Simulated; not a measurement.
# CdBa2, PBE: a self-consistent calculation at fixed positions

Program: an electronic-structure code (development build), plane waves with its own PAW datasets. The cell is strained, with displaced atoms. It was generated, and needn't be a real material.

## Input

Lengths are in Å, energies in eV and positions fractional. Keys for the starting density, mixing and convergence are left out.

```yaml
crystal:
  lattice:
    - [-0.000263, 4.276723, -0.058442]
    - [4.325639, -0.000263, 0.022906]
    - [2.121937, 2.242199, -7.739578]
  atoms:
    - { symbol: Cd, position: [0.032584, 0.989137, 0.99474] }
    - { symbol: Ba, position: [0.366399, 0.32725, 0.275213] }
    - { symbol: Ba, position: [0.653929, 0.590696, 0.746536] }
kpoints:
  mp_grid: { grid: [5, 4, 3], shift: [0.0, 0.5, 0.0] }
magnetization:
  spin_polarized: false
scf:
  occupations: { method: gaussian, width: 0.0453 }
  lower_state_search: "off"
hamiltonian:
  pseudopotentials: { kind: paw }
  xc: pbe
basis:
  ecutwfc: 420
```

## Result

- Free energy: -20154.2526 eV per cell, -6718.0842 eV per atom (its zero depends on the PAW datasets)
- Energy extrapolated to zero smearing: -20154.2499 eV per cell
- Valence electrons: 40
- k-points at the start of the run: 30
- Spin: not polarised

Electrons near each atom are the smooth valence density's integral over a sphere (radii in Å: Cd 1.40, Ba 1.40). The spheres may overlap, only waves up to 11 Å⁻¹ are summed, and the values aren't ionic charges.

| Atom | Electrons |
|---|---|
| Cd 1 | 18.70 |
| Ba 2 | 7.33 |
| Ba 3 | 7.34 |

Long-wave Fourier components of the smooth valence density, as its integral over the cell times exp(-iG·r), in electrons:

| h k l | d, Å | Re | Im |
|---|---|---|---|
| 0 0 1 | 7.719 | 17.3 | 0.73 |
| 0 1 0 | 4.177 | 9.03 | -0.76 |
| 0 1 1 | 4.154 | 8.92 | 0.27 |
| 1 0 1 | 4.149 | 8.17 | -1.73 |
| 1 0 0 | 4.092 | 9.14 | -2.83 |
| 0 0 2 | 3.860 | 5.90 | 2.33 |
| 1 0 2 | 3.333 | 20.1 | -3.19 |
| 0 1 -1 | 3.329 | 20.4 | 2.53 |
| 0 1 2 | 3.294 | 20.4 | 2.66 |
| 1 0 -1 | 3.246 | 20.2 | -3.30 |
| 1 1 1 | 3.041 | 20.4 | -0.53 |
| 1 -1 0 | 3.041 | 19.7 | -5.86 |
| 1 -1 1 | 2.855 | 12.4 | -3.00 |
| 1 1 2 | 2.841 | 12.6 | -0.91 |

This state isn't known to be the ground state.
